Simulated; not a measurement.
# Pb6K4F4, LDA: a self-consistent calculation at fixed positions

Program: an electronic-structure code (development build), plane waves with its own PAW datasets. The cell is a stack of two films. It was generated, and needn't be a real material.

## Input

Lengths are in Å, energies in eV and positions fractional. Keys for the starting density, mixing and convergence are left out.

```yaml
crystal:
  lattice:
    - [3.533875, 0.008178, 0.020324]
    - [1.759856, -3.067769, 0.000752]
    - [0.174691, 0.093399, 30.614342]
  atoms:
    - { symbol: Pb, position: [0.608375, 0.636216, 0.128418] }
    - { symbol: Pb, position: [0.540492, 0.686416, 0.309018] }
    - { symbol: Pb, position: [0.627678, 0.683255, 0.467069] }
    - { symbol: Pb, position: [0.861279, 0.057124, 0.044588] }
    - { symbol: Pb, position: [0.894234, 0.052528, 0.223422] }
    - { symbol: Pb, position: [0.908034, 0.055308, 0.384141] }
    - { symbol: K, position: [0.430638, 0.011992, 0.546436] }
    - { symbol: K, position: [0.805927, 0.287547, 0.666929] }
    - { symbol: K, position: [0.140553, 0.677676, 0.791146] }
    - { symbol: K, position: [0.481757, 0.935159, 0.90404] }
    - { symbol: F, position: [0.21057, 0.579371, 0.602678] }
    - { symbol: F, position: [0.512015, 0.005899, 0.726552] }
    - { symbol: F, position: [0.764511, 0.323986, 0.841493] }
    - { symbol: F, position: [0.122008, 0.690538, 0.960924] }
kpoints:
  mp_grid: { grid: [6, 6, 1], shift: [0.0, 0.5, 0.5] }
magnetization:
  spin_polarized: false
scf:
  occupations: { method: fermi_dirac }
  lower_state_search: "off"
hamiltonian:
  pseudopotentials: { kind: paw }
  xc: lda
basis:
  ecutwfc: 420
```

## Result

- Free energy: -78781.0455 eV per cell, -5627.2175 eV per atom (its zero depends on the PAW datasets)
- Energy extrapolated to zero smearing: -78780.9858 eV per cell
- Valence electrons: 148
- k-points at the start of the run: 18
- Spin: not polarised

Electrons near each atom are the smooth valence density's integral over a sphere (radii in Å: Pb 1.40, K 1.40, F 0.96). The spheres may overlap, only waves up to 11 Å⁻¹ are summed, and the values aren't ionic charges.

| Atom | Electrons |
|---|---|
| Pb 1 | 12.01 |
| Pb 2 | 12.10 |
| Pb 3 | 12.11 |
| Pb 4 | 11.91 |
| Pb 5 | 11.99 |
| Pb 6 | 12.11 |
| K 7 | 8.00 |
| K 8 | 7.83 |
| K 9 | 7.87 |
| K 10 | 7.85 |
| F 11 | 6.64 |
| F 12 | 6.64 |
| F 13 | 6.66 |
| F 14 | 6.60 |

Long-wave Fourier components of the smooth valence density, as its integral over the cell times exp(-iG·r), in electrons:

| h k l | d, Å | Re | Im |
|---|---|---|---|
| 0 0 1 | 30.612 | -3.11 | -9.93 |
| 0 0 2 | 15.306 | -0.96 | 4.00 |
| 0 0 3 | 10.204 | 0.10 | -5.00 |
| 0 0 4 | 7.653 | -3.28 | -3.87 |
| 0 0 5 | 6.122 | -2.31 | -3.13 |
| 0 0 6 | 5.102 | -1.99 | 0.39 |
| 0 0 7 | 4.373 | -3.75 | -0.55 |
| 0 0 8 | 3.827 | -3.51 | 6.20 |
| 0 0 9 | 3.401 | 0.18 | -13.7 |
| 0 1 0 | 3.072 | 12.9 | 16.0 |
| 1 0 0 | 3.069 | -5.80 | 21.7 |
| 0 0 10 | 3.061 | -3.42 | -9.53 |
| 0 1 -1 | 3.058 | -5.50 | 5.44 |
| 1 0 1 | 3.058 | 23.8 | 0.12 |

This state isn't known to be the ground state.
